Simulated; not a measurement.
# Sn2As2Li2, r2SCAN: a self-consistent calculation at fixed positions

Program: an electronic-structure code (development build), plane waves with its own PAW datasets. The cell is a known structure type with other elements put in, then strained and with its atoms displaced. It was generated, and needn't be a real material.

## Input

Lengths are in Å, energies in eV and positions fractional. Keys for the starting density, mixing and convergence are left out.

```yaml
crystal:
  lattice:
    - [1.869665, 3.294285, -0.035612]
    - [-1.933318, 3.331035, 0.000141]
    - [-0.104774, -0.060015, 11.326739]
  atoms:
    - { symbol: Sn, position: [0.008137, 0.005814, 0.355347] }
    - { symbol: Sn, position: [0.990272, 0.995805, 0.859451] }
    - { symbol: As, position: [0.322472, 0.346773, 0.469521] }
    - { symbol: As, position: [0.674904, 0.678109, 0.976295] }
    - { symbol: Li, position: [0.664842, 0.682261, 0.641055] }
    - { symbol: Li, position: [0.331734, 0.33608, 0.146692] }
kpoints:
  mp_grid: { grid: [6, 5, 2], shift: [0.0, 0.5, 0.5] }
magnetization:
  spin_polarized: false
scf:
  occupations: { method: methfessel_paxton, width: 0.019 }
  lower_state_search: "off"
hamiltonian:
  pseudopotentials: { kind: paw }
  xc: r2scan
basis:
  ecutwfc: 500
```

## Result

- Free energy: -22218.4185 eV per cell, -3703.0697 eV per atom (its zero depends on the PAW datasets)
- Energy extrapolated to zero smearing: -22218.4185 eV per cell
- Valence electrons: 64
- k-points at the start of the run: 30
- Spin: not polarised

Electrons near each atom are the smooth valence density's integral over a sphere (radii in Å: Sn 1.40, As 1.40, Li 1.40). The spheres may overlap, only waves up to 11 Å⁻¹ are summed, and the values aren't ionic charges.

| Atom | Electrons |
|---|---|
| Sn 1 | 12.40 |
| Sn 2 | 12.38 |
| As 3 | 14.32 |
| As 4 | 14.30 |
| Li 5 | 2.35 |
| Li 6 | 2.37 |

Long-wave Fourier components of the smooth valence density, as its integral over the cell times exp(-iG·r), in electrons:

| h k l | d, Å | Re | Im |
|---|---|---|---|
| 0 0 1 | 11.325 | 0.30 | -0.89 |
| 0 0 2 | 5.662 | 18.6 | 26.9 |
| 0 0 3 | 3.775 | 0.94 | -0.42 |
| 0 1 0 | 3.325 | 5.21 | 0.83 |
| 1 1 0 | 3.312 | 3.98 | 0.92 |
| 1 0 0 | 3.270 | 6.18 | 0.01 |
| 0 1 1 | 3.200 | -4.58 | 16.8 |
| 1 1 -1 | 3.188 | -5.23 | -14.4 |
| 0 1 -1 | 3.181 | 7.46 | 15.7 |
| 1 1 1 | 3.170 | 3.27 | -14.7 |
| 1 0 -1 | 3.160 | 6.43 | 17.1 |
| 1 0 1 | 3.124 | -6.32 | 17.0 |
| 0 1 2 | 2.881 | -11.9 | 14.6 |
| 1 1 -2 | 2.873 | -12.4 | -13.1 |

This state isn't known to be the ground state.
